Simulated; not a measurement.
# Na2Sb2O6, a composed functional: a self-consistent calculation at fixed positions

Program: an electronic-structure code (development build), plane waves with its own PAW datasets. The cell is a slab in vacuum. It was generated, and needn't be a real material.

## Input

Lengths are in Å, energies in eV and positions fractional. Keys for the starting density, mixing and convergence are left out.

```yaml
crystal:
  lattice:
    - [6.391283, 0.0, 0.0]
    - [2.105379, 4.867768, 0.0]
    - [0.0, 0.0, 20.43625795]
  atoms:
    - { symbol: Na, position: [0.864303, 0.210547, 0.4666262] }
    - { symbol: Na, position: [0.073987, 0.600173, 0.41592742] }
    - { symbol: Sb, position: [0.395248, 0.93858, 0.51435836] }
    - { symbol: Sb, position: [0.320395, 0.468211, 0.57629216] }
    - { symbol: O, position: [0.159297, 0.737428, 0.50101396] }
    - { symbol: O, position: [0.248695, 0.107161, 0.42755732] }
    - { symbol: O, position: [0.129054, 0.259934, 0.55353741] }
    - { symbol: O, position: [0.518738, 0.705152, 0.58407258] }
    - { symbol: O, position: [0.653038, 0.6867, 0.44988927] }
    - { symbol: O, position: [0.585318, 0.168455, 0.53338156] }
kpoints:
  mp_grid: { grid: [3, 4, 1], shift: [0.0, 0.5, 0.0] }
magnetization:
  spin_polarized: false
scf:
  occupations: { method: fermi_dirac, width: 0.1117 }
  lower_state_search: "off"
hamiltonian:
  pseudopotentials: { kind: paw }
  xc: { exchange: r2scan, correlation: pbesol }
efield:
  axis: 3
  dipole_correction: true
  amplitude: 0.043
basis:
  ecutwfc: 500
```

## Result

- Free energy: -19411.8908 eV per cell, -1941.1891 eV per atom (its zero depends on the PAW datasets)
- Energy extrapolated to zero smearing: -19411.7631 eV per cell
- Valence electrons: 84
- k-points at the start of the run: 6
- Spin: not polarised

Electrons near each atom are the smooth valence density's integral over a sphere (radii in Å: Na 1.40, Sb 1.40, O 0.95). The spheres may overlap, only waves up to 11 Å⁻¹ are summed, and the values aren't ionic charges.

| Atom | Electrons |
|---|---|
| Na 1 | 8.29 |
| Na 2 | 8.37 |
| Sb 3 | 13.72 |
| Sb 4 | 13.32 |
| O 5 | 5.70 |
| O 6 | 5.56 |
| O 7 | 5.70 |
| O 8 | 5.75 |
| O 9 | 5.50 |
| O 10 | 5.71 |

Long-wave Fourier components of the smooth valence density, as its integral over the cell times exp(-iG·r), in electrons:

| h k l | d, Å | Re | Im |
|---|---|---|---|
| 0 0 1 | 20.436 | -77.9 | 3.61 |
| 0 0 2 | 10.218 | 61.3 | -6.13 |
| 0 0 3 | 6.812 | -38.9 | 7.00 |
| 1 0 0 | 5.866 | -9.56 | -22.7 |
| 1 0 1 | 5.638 | 13.5 | 11.0 |
| 1 0 -1 | 5.638 | 4.46 | 29.7 |
| 0 0 4 | 5.109 | 16.2 | -6.37 |
| 1 0 2 | 5.087 | -15.8 | 2.03 |
| 1 0 -2 | 5.087 | 0.88 | -30.4 |
| 0 1 0 | 4.868 | -2.38 | 1.25 |
| 1 1 0 | 4.797 | -4.88 | -4.72 |
| 0 1 1 | 4.735 | 2.06 | -3.90 |
| 0 1 -1 | 4.735 | -0.97 | 2.27 |
| 1 1 1 | 4.670 | 1.97 | 7.83 |

This state isn't known to be the ground state.
